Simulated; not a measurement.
# Nb4Ir4Ge4, PBE: a self-consistent calculation at fixed positions

Program: an electronic-structure code (development build), plane waves with its own PAW datasets. The cell matches entry 7222612 of the Crystallography Open Database, at 1.019 times its volume per atom.

## Input

Lengths are in Å, energies in eV and positions fractional. Keys for the starting density, mixing and convergence are left out.

```yaml
crystal:
  lattice:
    - [6.49627, 0.0, 0.0]
    - [0.0, 3.917105, 0.0]
    - [0.0, 0.0, 7.458714]
  atoms:
    - { symbol: Nb, position: [0.9746, 0.25, 0.6787] }
    - { symbol: Nb, position: [0.5254, 0.75, 0.1787] }
    - { symbol: Nb, position: [0.4746, 0.25, 0.8213] }
    - { symbol: Nb, position: [0.0254, 0.75, 0.3213] }
    - { symbol: Ir, position: [0.355, 0.25, 0.4382] }
    - { symbol: Ir, position: [0.145, 0.75, 0.9382] }
    - { symbol: Ir, position: [0.855, 0.25, 0.0618] }
    - { symbol: Ir, position: [0.645, 0.75, 0.5618] }
    - { symbol: Ge, position: [0.7389, 0.25, 0.3753] }
    - { symbol: Ge, position: [0.7611, 0.75, 0.8753] }
    - { symbol: Ge, position: [0.2389, 0.25, 0.1247] }
    - { symbol: Ge, position: [0.2611, 0.75, 0.6247] }
kpoints:
  mp_grid: { grid: [3, 5, 3], shift: [0.0, 0.0, 0.5] }
magnetization:
  spin_polarized: false
scf:
  occupations: { method: fermi_dirac }
  lower_state_search: "off"
hamiltonian:
  pseudopotentials: { kind: paw }
  xc: pbe
basis:
  ecutwfc: 420
```

## Result

- Free energy: -83136.6906 eV per cell, -6928.0575 eV per atom (its zero depends on the PAW datasets)
- Energy extrapolated to zero smearing: -83136.6150 eV per cell
- Valence electrons: 176
- k-points at the start of the run: 12
- Spin: not polarised

Electrons near each atom are the smooth valence density's integral over a sphere (radii in Å: Nb 1.40, Ir 1.40, Ge 1.40). The spheres may overlap, only waves up to 11 Å⁻¹ are summed, and the values aren't ionic charges.

| Atom | Electrons |
|---|---|
| Nb 1 | 11.24 |
| Nb 2 | 11.24 |
| Nb 3 | 11.24 |
| Nb 4 | 11.24 |
| Ir 5 | 16.23 |
| Ir 6 | 16.23 |
| Ir 7 | 16.23 |
| Ir 8 | 16.23 |
| Ge 9 | 13.69 |
| Ge 10 | 13.69 |
| Ge 11 | 13.69 |
| Ge 12 | 13.69 |

Long-wave Fourier components of the smooth valence density, as its integral over the cell times exp(-iG·r), in electrons:

| h k l | d, Å | Re | Im |
|---|---|---|---|
| 1 0 1 | 4.899 | 16.5 | 0.00 |
| 1 0 -1 | 4.899 | 16.5 | 0.00 |
| 0 0 2 | 3.729 | 13.5 | 0.00 |
| 0 1 1 | 3.468 | -18.5 | 0.00 |
| 0 1 -1 | 3.468 | 18.5 | 0.00 |
| 2 0 0 | 3.248 | -22.9 | 0.00 |
| 1 0 2 | 3.234 | -12.9 | 0.00 |
| 1 0 -2 | 3.234 | 12.9 | 0.00 |
| 1 1 1 | 3.059 | 0.16 | 0.00 |
| 1 1 -1 | 3.059 | 0.16 | 0.00 |
| 1 -1 1 | 3.059 | -0.16 | 0.00 |
| 1 -1 -1 | 3.059 | -0.16 | 0.00 |
| 2 0 1 | 2.978 | 3.21 | 0.00 |
| 2 0 -1 | 2.978 | -3.21 | 0.00 |

This state isn't known to be the ground state.
